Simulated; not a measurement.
# O6Rb4Pd2, a composed functional: a self-consistent calculation at fixed positions

Program: an electronic-structure code (development build), plane waves with its own PAW datasets. The cell is a known structure type with other elements put in, at an estimated volume. It was generated, and needn't be a real material.

## Input

Lengths are in Å, energies in eV and positions fractional. Keys for the starting density, mixing and convergence are left out.

```yaml
crystal:
  lattice:
    - [0.0, 6.850384, 0.0]
    - [5.942502, -3.425192, 0.0]
    - [0.0, 0.0, -5.936153]
  atoms:
    - { symbol: O, position: [0.462, 0.282, 0.55] }
    - { symbol: O, position: [0.538, 0.718, 0.05] }
    - { symbol: O, position: [0.18, 0.718, 0.55] }
    - { symbol: O, position: [0.82, 0.282, 0.05] }
    - { symbol: O, position: [0.1, 0.0, 0.14] }
    - { symbol: O, position: [0.9, 0.0, 0.64] }
    - { symbol: Rb, position: [0.48, 0.32, 0.0] }
    - { symbol: Rb, position: [0.52, 0.68, 0.5] }
    - { symbol: Rb, position: [0.16, 0.68, 0.0] }
    - { symbol: Rb, position: [0.84, 0.32, 0.5] }
    - { symbol: Pd, position: [0.164, 0.0, 0.463] }
    - { symbol: Pd, position: [0.836, 0.0, 0.963] }
kpoints:
  mp_grid: { grid: [3, 3, 3], shift: [0.0, 0.5, 0.5] }
magnetization:
  spin_polarized: false
scf:
  occupations: { method: methfessel_paxton, width: 0.1085 }
  lower_state_search: "off"
hamiltonian:
  pseudopotentials: { kind: paw }
  xc: { exchange: rpbe, correlation: vwn5 }
basis:
  ecutwfc: 420
```

## Result

- Free energy: -30788.2996 eV per cell, -2565.6916 eV per atom (its zero depends on the PAW datasets)
- Energy extrapolated to zero smearing: -30788.2991 eV per cell
- Valence electrons: 108
- k-points at the start of the run: 8
- Spin: not polarised

Electrons near each atom are the smooth valence density's integral over a sphere (radii in Å: O 0.95, Rb 1.40, Pd 1.40). The spheres may overlap, only waves up to 11 Å⁻¹ are summed, and the values aren't ionic charges.

| Atom | Electrons |
|---|---|
| O 1 | 5.54 |
| O 2 | 5.54 |
| O 3 | 5.54 |
| O 4 | 5.54 |
| O 5 | 5.60 |
| O 6 | 5.60 |
| Rb 7 | 7.58 |
| Rb 8 | 7.58 |
| Rb 9 | 7.58 |
| Rb 10 | 7.58 |
| Pd 11 | 17.29 |
| Pd 12 | 17.29 |

Long-wave Fourier components of the smooth valence density, as its integral over the cell times exp(-iG·r), in electrons:

| h k l | d, Å | Re | Im |
|---|---|---|---|
| 0 1 0 | 5.942 | 26.1 | 0.00 |
| 1 0 0 | 5.935 | 12.5 | 0.00 |
| 1 -1 0 | 5.935 | 12.5 | 0.00 |
| 1 0 1 | 4.197 | -6.55 | 19.6 |
| 1 0 -1 | 4.197 | 6.55 | 19.6 |
| 1 -1 1 | 4.197 | -6.55 | 19.6 |
| 1 -1 -1 | 4.197 | 6.55 | 19.6 |
| 1 1 0 | 3.429 | 36.7 | 0.00 |
| 1 -2 0 | 3.429 | 36.7 | 0.00 |
| 2 -1 0 | 3.425 | -33.9 | 0.00 |
| 0 2 0 | 2.971 | 4.25 | 0.00 |
| 1 1 1 | 2.970 | -13.0 | 16.9 |
| 1 1 -1 | 2.970 | 13.0 | 16.9 |
| 1 -2 1 | 2.970 | -13.0 | 16.9 |

This state isn't known to be the ground state.
